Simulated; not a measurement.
# YbSiPt2, HSE06: a self-consistent calculation at fixed positions

Program: an electronic-structure code (development build), plane waves with its own PAW datasets. The cell is a known structure type with other elements put in, then strained and with its atoms displaced. It was generated, and needn't be a real material.

## Input

Lengths are in Å, energies in eV and positions fractional. Keys for the starting density, mixing and convergence are left out.

```yaml
crystal:
  lattice:
    - [-0.040109, 3.154076, 3.105251]
    - [3.131978, -0.050513, 3.115655]
    - [3.125477, 3.157979, -0.044012]
  atoms:
    - { symbol: Yb, position: [0.52033, 0.513265, 0.476412] }
    - { symbol: Si, position: [0.999781, 0.985379, 0.009552] }
    - { symbol: Pt, position: [0.245572, 0.258545, 0.224678] }
    - { symbol: Pt, position: [0.773482, 0.720858, 0.765016] }
kpoints:
  mp_grid: { grid: [3, 3, 3], shift: [0, 0, 0] }
magnetization:
  spin_polarized: false
scf:
  occupations: { method: gaussian, width: 0.0382 }
hamiltonian:
  pseudopotentials: { kind: paw }
  xc: hse06
basis:
  ecutwfc: 420
```

## Result

The hybrid ran on the mesh above. Its free energy and density were then corrected to a 5×5×5 mesh, by adding the change that a PBE run showed between the two meshes.

- Free energy: -39482.0842 eV per cell, -9870.5210 eV per atom (its zero depends on the PAW datasets)
- Valence electrons: 64
- k-points at the start of the run: 14
- Spin: not polarised

Electrons near each atom are the smooth valence density's integral over a sphere (radii in Å: Yb 1.40, Si 1.40, Pt 1.40). The spheres may overlap, only waves up to 11 Å⁻¹ are summed, and the values aren't ionic charges.

| Atom | Electrons |
|---|---|
| Yb 1 | 22.65 |
| Si 2 | 3.35 |
| Pt 3 | 17.21 |
| Pt 4 | 17.22 |

Long-wave Fourier components of the smooth valence density, as its integral over the cell times exp(-iG·r), in electrons:

| h k l | d, Å | Re | Im |
|---|---|---|---|
| 0 1 0 | 3.667 | -19.7 | 1.50 |
| 0 0 1 | 3.658 | -13.3 | -2.72 |
| 1 0 0 | 3.652 | -14.3 | 2.21 |
| 1 1 1 | 3.590 | -19.0 | 1.11 |
| 1 0 1 | 3.181 | -4.13 | 0.90 |
| 0 1 1 | 3.148 | -4.52 | -1.08 |
| 1 1 0 | 3.132 | -4.92 | -3.56 |
| 1 -1 0 | 2.254 | 28.6 | -2.50 |
| 0 1 -1 | 2.251 | 28.3 | -2.55 |
| 1 0 -1 | 2.233 | 28.1 | -5.00 |
| 1 1 2 | 2.221 | 28.1 | 2.15 |
| 2 1 1 | 2.212 | 27.9 | -2.82 |
| 1 2 1 | 2.208 | 28.2 | -0.36 |
| 1 -1 1 | 1.929 | -7.55 | -1.54 |

This state isn't known to be the ground state.
